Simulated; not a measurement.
# SnSi2O6Mg, r2SCAN: a self-consistent calculation at fixed positions

Program: an electronic-structure code (development build), plane waves with its own PAW datasets. The cell is a known structure type with other elements put in, at an estimated volume. It was generated, and needn't be a real material.

## Input

Lengths are in Å, energies in eV and positions fractional. Keys for the starting density, mixing and convergence are left out.

```yaml
crystal:
  lattice:
    - [2.508193, 4.344317, 0.0]
    - [-2.508193, 4.344317, 0.0]
    - [-2.508193, 1.448102, 5.303782]
  atoms:
    - { symbol: Sn, position: [0.5, 0.0, 0.5] }
    - { symbol: Si, position: [0.27, 0.46, 0.81] }
    - { symbol: Si, position: [0.73, 0.54, 0.19] }
    - { symbol: O, position: [0.524, 0.243, 0.735] }
    - { symbol: O, position: [0.233, 0.789, 0.735] }
    - { symbol: O, position: [0.978, 0.498, 0.735] }
    - { symbol: O, position: [0.476, 0.757, 0.265] }
    - { symbol: O, position: [0.767, 0.211, 0.265] }
    - { symbol: O, position: [0.022, 0.502, 0.265] }
    - { symbol: Mg, position: [0.0, 0.0, 0.0] }
kpoints:
  mp_grid: { grid: [4, 5, 4], shift: [0.5, 0.5, 0.5] }
magnetization:
  spin_polarized: false
scf:
  occupations: { method: fermi_dirac }
  lower_state_search: "off"
hamiltonian:
  pseudopotentials: { kind: paw }
  xc: r2scan
basis:
  ecutwfc: 500
```

## Result

- Free energy: -12654.1539 eV per cell, -1265.4154 eV per atom (its zero depends on the PAW datasets)
- Energy extrapolated to zero smearing: -12654.1521 eV per cell
- Valence electrons: 68
- k-points at the start of the run: 40
- Spin: not polarised

Electrons near each atom are the smooth valence density's integral over a sphere (radii in Å: Sn 1.40, Si 1.40, O 0.95, Mg 1.40). The spheres may overlap, only waves up to 11 Å⁻¹ are summed, and the values aren't ionic charges.

| Atom | Electrons |
|---|---|
| Sn 1 | 12.22 |
| Si 2 | 9.43 |
| Si 3 | 9.43 |
| O 4 | 6.01 |
| O 5 | 6.01 |
| O 6 | 6.01 |
| O 7 | 6.01 |
| O 8 | 6.01 |
| O 9 | 6.01 |
| Mg 10 | 8.92 |

Long-wave Fourier components of the smooth valence density, as its integral over the cell times exp(-iG·r), in electrons:

| h k l | d, Å | Re | Im |
|---|---|---|---|
| 0 0 1 | 5.304 | -4.21 | 0.00 |
| 0 1 1 | 4.191 | -1.44 | 0.00 |
| 1 0 0 | 4.191 | -1.44 | 0.00 |
| 1 1 0 | 4.191 | -1.44 | 0.00 |
| 0 1 0 | 3.813 | 6.87 | 0.00 |
| 1 0 -1 | 3.813 | 6.87 | 0.00 |
| 1 1 1 | 3.813 | 6.87 | 0.00 |
| 0 1 2 | 2.934 | 22.9 | 0.00 |
| 1 0 1 | 2.934 | 22.9 | 0.00 |
| 1 1 -1 | 2.934 | 22.9 | 0.00 |
| 0 0 2 | 2.652 | -12.1 | 0.00 |
| 0 1 -1 | 2.567 | -0.93 | 0.00 |
| 1 0 -2 | 2.567 | -0.93 | 0.00 |
| 1 1 2 | 2.567 | -0.93 | 0.00 |

This state isn't known to be the ground state.
